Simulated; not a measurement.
# Ga4, PBE: a self-consistent calculation at fixed positions

Program: an electronic-structure code (development build), plane waves with its own PAW datasets. The cell is a known structure type with other elements put in, then strained and with its atoms displaced. It was generated, and needn't be a real material.

## Input

Lengths are in Å, energies in eV and positions fractional. Keys for the starting density, mixing and convergence are left out.

```yaml
crystal:
  lattice:
    - [0.032268, 3.998559, -0.003705]
    - [4.102721, 0.032268, -0.006602]
    - [2.075176, 2.019724, -4.474984]
  atoms:
    - { symbol: Ga, position: [0.032799, 0.005198, 0.93143] }
    - { symbol: Ga, position: [0.515979, 0.505063, 0.992481] }
    - { symbol: Ga, position: [0.733749, 0.271685, 0.483974] }
    - { symbol: Ga, position: [0.210081, 0.753553, 0.528908] }
kpoints:
  mp_grid: { grid: [5, 5, 4], shift: [0.0, 0.5, 0.5] }
magnetization:
  spin_polarized: false
scf:
  occupations: { method: fermi_dirac }
  lower_state_search: "off"
hamiltonian:
  pseudopotentials: { kind: paw }
  xc: pbe
basis:
  ecutwfc: 420
```

## Result

- Free energy: -15131.7449 eV per cell, -3782.9362 eV per atom (its zero depends on the PAW datasets)
- Energy extrapolated to zero smearing: -15131.7156 eV per cell
- Valence electrons: 52
- k-points at the start of the run: 50
- Spin: not polarised

Electrons near each atom are the smooth valence density's integral over a sphere (radii in Å: Ga 1.40). The spheres may overlap, only waves up to 11 Å⁻¹ are summed, and the values aren't ionic charges.

| Atom | Electrons |
|---|---|
| Ga 1 | 11.91 |
| Ga 2 | 11.88 |
| Ga 3 | 11.86 |
| Ga 4 | 11.92 |

Long-wave Fourier components of the smooth valence density, as its integral over the cell times exp(-iG·r), in electrons:

| h k l | d, Å | Re | Im |
|---|---|---|---|
| 0 0 1 | 4.470 | -0.76 | 5.85 |
| 0 1 1 | 3.733 | -2.47 | 3.95 |
| 0 1 0 | 3.724 | -1.14 | 0.08 |
| 1 0 1 | 3.652 | 1.10 | 2.95 |
| 1 0 0 | 3.647 | 1.31 | -0.79 |
| 1 1 1 | 2.886 | -0.17 | -0.07 |
| 1 -1 0 | 2.841 | 0.42 | -6.56 |
| 1 1 2 | 2.429 | 30.2 | 4.60 |
| 1 1 0 | 2.421 | 31.3 | -1.40 |
| 0 1 2 | 2.415 | 0.93 | 4.77 |
| 0 1 -1 | 2.407 | 2.30 | -3.02 |
| 1 -1 -1 | 2.399 | 29.2 | -0.84 |
| 1 -1 1 | 2.396 | 30.8 | 5.19 |
| 1 0 2 | 2.391 | -4.88 | 4.55 |

This state isn't known to be the ground state.
